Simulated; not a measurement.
# RuSbSr2O6, LDA: a self-consistent calculation at fixed positions

Program: an electronic-structure code (development build), plane waves with its own PAW datasets. The cell is a known structure type with other elements put in, at an estimated volume. It was generated, and needn't be a real material.

## Input

Lengths are in Å, energies in eV and positions fractional. Keys for the starting density, mixing and convergence are left out.

```yaml
crystal:
  lattice:
    - [0.0, 4.06604405, 4.06604405]
    - [4.06604405, 0.0, 4.06604405]
    - [4.06604405, 4.06604405, 0.0]
  atoms:
    - { symbol: Ru, position: [0.0, 0.0, 0.0], spin: 5.0 }
    - { symbol: Sb, position: [0.5, 0.5, 0.5] }
    - { symbol: Sr, position: [0.25, 0.25, 0.25] }
    - { symbol: Sr, position: [0.75, 0.75, 0.75] }
    - { symbol: O, position: [0.7434799, 0.2565201, 0.2565201] }
    - { symbol: O, position: [0.2565201, 0.7434799, 0.7434799] }
    - { symbol: O, position: [0.2565201, 0.7434799, 0.2565201] }
    - { symbol: O, position: [0.7434799, 0.2565201, 0.7434799] }
    - { symbol: O, position: [0.2565201, 0.2565201, 0.7434799] }
    - { symbol: O, position: [0.7434799, 0.7434799, 0.2565201] }
kpoints:
  mp_grid: { grid: [4, 4, 4], shift: [0.0, 0.0, 0.0] }
magnetization:
  spin_polarized: true
scf:
  occupations: { method: gaussian, width: 0.0556 }
hamiltonian:
  pseudopotentials: { kind: paw }
  xc: lda
basis:
  ecutwfc: 420
```

## Result

- Free energy: -22318.0589 eV per cell, -2231.8059 eV per atom (its zero depends on the PAW datasets)
- Energy extrapolated to zero smearing: -22318.0551 eV per cell
- Valence electrons: 87
- k-points at the start of the run: 8
- Spin: collinear
- Total spin moment of the cell: about 1.2 μB

Electrons near each atom are the smooth valence density's integral over a sphere (radii in Å: Ru 1.40, Sb 1.40, Sr 1.40, O 0.95). The spheres may overlap, only waves up to 11 Å⁻¹ are summed, and the values aren't ionic charges. The spin moments are the program's own, from other spheres that don't overlap.

| Atom | Electrons | Spin moment, μB |
|---|---|---|
| Ru 1 | 15.23 | 0.71 |
| Sb 2 | 14.04 | 0.00 |
| Sr 3 | 7.99 | 0.00 |
| Sr 4 | 7.99 | 0.00 |
| O 5 | 5.68 | 0.05 |
| O 6 | 5.68 | 0.05 |
| O 7 | 5.68 | 0.05 |
| O 8 | 5.68 | 0.05 |
| O 9 | 5.68 | 0.05 |
| O 10 | 5.68 | 0.05 |

Long-wave Fourier components of the smooth valence density, as its integral over the cell times exp(-iG·r), in electrons:

| h k l | d, Å | Re | Im |
|---|---|---|---|
| 0 0 1 | 4.695 | -0.15 | 0.00 |
| 0 1 0 | 4.695 | -0.15 | 0.00 |
| 1 0 0 | 4.695 | -0.15 | 0.00 |
| 1 1 1 | 4.695 | -0.15 | 0.00 |
| 0 1 1 | 4.066 | 20.4 | 0.00 |
| 1 0 1 | 4.066 | 20.4 | 0.00 |
| 1 1 0 | 4.066 | 20.4 | 0.00 |
| 0 1 -1 | 2.875 | 17.6 | 0.00 |
| 1 0 -1 | 2.875 | 17.6 | 0.00 |
| 1 1 2 | 2.875 | 17.6 | 0.00 |
| 1 2 1 | 2.875 | 17.6 | 0.00 |
| 1 -1 0 | 2.875 | 17.6 | 0.00 |
| 2 1 1 | 2.875 | 17.6 | 0.00 |
| 0 1 2 | 2.452 | 0.74 | 0.00 |

This state isn't known to be the ground state.
